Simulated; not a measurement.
# Yb2C2N6H6, PBE: a self-consistent calculation at fixed positions

Program: an electronic-structure code (development build), plane waves with its own PAW datasets. The cell is strained, with displaced atoms. It was generated, and needn't be a real material.

## Input

Lengths are in Å, energies in eV and positions fractional. Keys for the starting density, mixing and convergence are left out.

```yaml
crystal:
  lattice:
    - [2.670744, 4.699779, -0.02994]
    - [-2.682226, 4.706402, -0.057997]
    - [0.035583, -0.064389, 6.821922]
  atoms:
    - { symbol: Yb, position: [0.020165, 0.00218, 0.997915] }
    - { symbol: Yb, position: [0.989547, 0.003077, 0.504212] }
    - { symbol: C, position: [0.303223, 0.353134, 0.250883] }
    - { symbol: C, position: [0.664486, 0.658434, 0.766853] }
    - { symbol: "N", position: [0.308619, 0.101174, 0.242129] }
    - { symbol: "N", position: [0.915121, 0.391752, 0.7628] }
    - { symbol: "N", position: [0.59078, 0.324407, 0.257649] }
    - { symbol: "N", position: [0.663564, 0.908625, 0.76927] }
    - { symbol: "N", position: [0.056782, 0.630226, 0.244196] }
    - { symbol: "N", position: [0.379909, 0.688561, 0.757615] }
    - { symbol: H, position: [0.512565, 0.917167, 0.230957] }
    - { symbol: H, position: [0.086502, 0.451048, 0.779596] }
    - { symbol: H, position: [0.548661, 0.517394, 0.256001] }
    - { symbol: H, position: [0.483746, 0.065666, 0.75566] }
    - { symbol: H, position: [0.915233, 0.541609, 0.262299] }
    - { symbol: H, position: [0.45615, 0.461876, 0.732716] }
kpoints:
  mp_grid: { grid: [4, 4, 3], shift: [0.0, 0.0, 0.0] }
magnetization:
  spin_polarized: false
scf:
  occupations: { method: fermi_dirac }
  lower_state_search: "off"
hamiltonian:
  pseudopotentials: { kind: paw }
  xc: pbe
basis:
  ecutwfc: 420
```

## Result

- Free energy: -30497.1497 eV per cell, -1906.0719 eV per atom (its zero depends on the PAW datasets)
- Energy extrapolated to zero smearing: -30497.1067 eV per cell
- Valence electrons: 92
- k-points at the start of the run: 26
- Spin: not polarised

Electrons near each atom are the smooth valence density's integral over a sphere (radii in Å: Yb 1.40, C 1.06, N 1.02, H 0.66). The spheres may overlap, only waves up to 11 Å⁻¹ are summed, and the values aren't ionic charges.

| Atom | Electrons |
|---|---|
| Yb 1 | 22.06 |
| Yb 2 | 22.02 |
| C 3 | 4.82 |
| C 4 | 4.91 |
| N 5 | 5.37 |
| N 6 | 5.25 |
| N 7 | 5.28 |
| N 8 | 5.49 |
| N 9 | 5.23 |
| N 10 | 5.19 |
| H 11 | 0.91 |
| H 12 | 0.79 |
| H 13 | 1.12 |
| H 14 | 1.19 |
| H 15 | 0.84 |
| H 16 | 0.86 |

Long-wave Fourier components of the smooth valence density, as its integral over the cell times exp(-iG·r), in electrons:

| h k l | d, Å | Re | Im |
|---|---|---|---|
| 0 0 1 | 6.821 | 1.83 | 0.79 |
| 1 1 0 | 4.702 | 32.4 | -2.15 |
| 0 1 0 | 4.657 | 32.3 | -0.25 |
| 1 0 0 | 4.647 | 32.8 | -1.68 |
| 1 1 -1 | 3.906 | -11.9 | -5.07 |
| 0 1 -1 | 3.879 | 9.96 | -0.32 |
| 1 0 -1 | 3.841 | 9.23 | -3.05 |
| 1 0 1 | 3.840 | -9.34 | -3.51 |
| 1 1 1 | 3.838 | 9.17 | -2.89 |
| 0 1 1 | 3.813 | -9.40 | 1.78 |
| 0 0 2 | 3.410 | 4.50 | 1.79 |
| 1 1 -2 | 2.786 | 35.9 | -0.51 |
| 0 1 -2 | 2.776 | 37.0 | 0.25 |
| 1 0 -2 | 2.750 | 37.3 | 0.29 |

This state isn't known to be the ground state.
